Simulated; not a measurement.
# Mo4Ir12, PBE: a self-consistent calculation at fixed positions

Program: an electronic-structure code (development build), plane waves with its own PAW datasets. The cell is a slab in vacuum. It was generated, and needn't be a real material.

## Input

Lengths are in Å, energies in eV and positions fractional. Keys for the starting density, mixing and convergence are left out.

```yaml
crystal:
  lattice:
    - [5.548336, 0.0, 0.0]
    - [3.007009, -4.947524, 0.0]
    - [0.0, 0.0, 18.50942]
  atoms:
    - { symbol: Mo, position: [0.327601, 0.359893, 0.178145] }
    - { symbol: Mo, position: [0.326892, 0.400385, 0.413962] }
    - { symbol: Mo, position: [0.656775, 0.681487, 0.058997] }
    - { symbol: Mo, position: [0.654478, 0.719529, 0.294968] }
    - { symbol: Ir, position: [0.833106, 0.865746, 0.179998] }
    - { symbol: Ir, position: [0.824964, 0.903736, 0.415153] }
    - { symbol: Ir, position: [0.659296, 0.175553, 0.056964] }
    - { symbol: Ir, position: [0.664005, 0.217457, 0.299408] }
    - { symbol: Ir, position: [0.840321, 0.354423, 0.178135] }
    - { symbol: Ir, position: [0.816193, 0.399829, 0.416384] }
    - { symbol: Ir, position: [0.168564, 0.182075, 0.059888] }
    - { symbol: Ir, position: [0.162168, 0.219821, 0.297669] }
    - { symbol: Ir, position: [0.320709, 0.860822, 0.179485] }
    - { symbol: Ir, position: [0.329866, 0.897229, 0.413544] }
    - { symbol: Ir, position: [0.161924, 0.674169, 0.055943] }
    - { symbol: Ir, position: [0.157366, 0.719769, 0.295359] }
kpoints:
  mp_grid: { grid: [4, 4, 1], shift: [0.5, 0.5, 0.0] }
magnetization:
  spin_polarized: false
scf:
  occupations: { method: fermi_dirac }
  lower_state_search: "off"
hamiltonian:
  pseudopotentials: { kind: paw }
  xc: pbe
basis:
  ecutwfc: 420
```

## Result

- Free energy: -163043.1640 eV per cell, -10190.1977 eV per atom (its zero depends on the PAW datasets)
- Energy extrapolated to zero smearing: -163042.9117 eV per cell
- Valence electrons: 260
- k-points at the start of the run: 8
- Spin: not polarised

Electrons near each atom are the smooth valence density's integral over a sphere (radii in Å: Mo 1.40, Ir 1.40). The spheres may overlap, only waves up to 11 Å⁻¹ are summed, and the values aren't ionic charges.

| Atom | Electrons |
|---|---|
| Mo 1 | 12.71 |
| Mo 2 | 12.53 |
| Mo 3 | 12.46 |
| Mo 4 | 12.73 |
| Ir 5 | 16.09 |
| Ir 6 | 15.87 |
| Ir 7 | 15.83 |
| Ir 8 | 16.11 |
| Ir 9 | 16.08 |
| Ir 10 | 15.87 |
| Ir 11 | 15.88 |
| Ir 12 | 16.11 |
| Ir 13 | 16.11 |
| Ir 14 | 15.88 |
| Ir 15 | 15.83 |
| Ir 16 | 16.14 |

Long-wave Fourier components of the smooth valence density, as its integral over the cell times exp(-iG·r), in electrons:

| h k l | d, Å | Re | Im |
|---|---|---|---|
| 0 0 1 | 18.509 | 13.8 | -174 |
| 0 0 2 | 9.255 | -14.1 | -0.61 |
| 0 0 3 | 6.170 | 16.7 | -57.6 |
| 0 1 0 | 4.947 | 6.64 | -2.27 |
| 1 1 0 | 4.935 | 5.64 | 0.23 |
| 0 1 1 | 4.780 | -1.55 | -6.75 |
| 0 1 -1 | 4.780 | 0.80 | 2.61 |
| 1 1 1 | 4.769 | -1.69 | -0.26 |
| 1 1 -1 | 4.769 | -0.09 | 8.05 |
| 1 0 0 | 4.741 | 5.21 | -0.84 |
| 0 0 4 | 4.627 | -13.3 | -5.07 |
| 1 0 1 | 4.593 | 0.56 | -8.81 |
| 1 0 -1 | 4.593 | 2.02 | -0.22 |
| 0 1 2 | 4.363 | -0.80 | -0.61 |

This state isn't known to be the ground state.
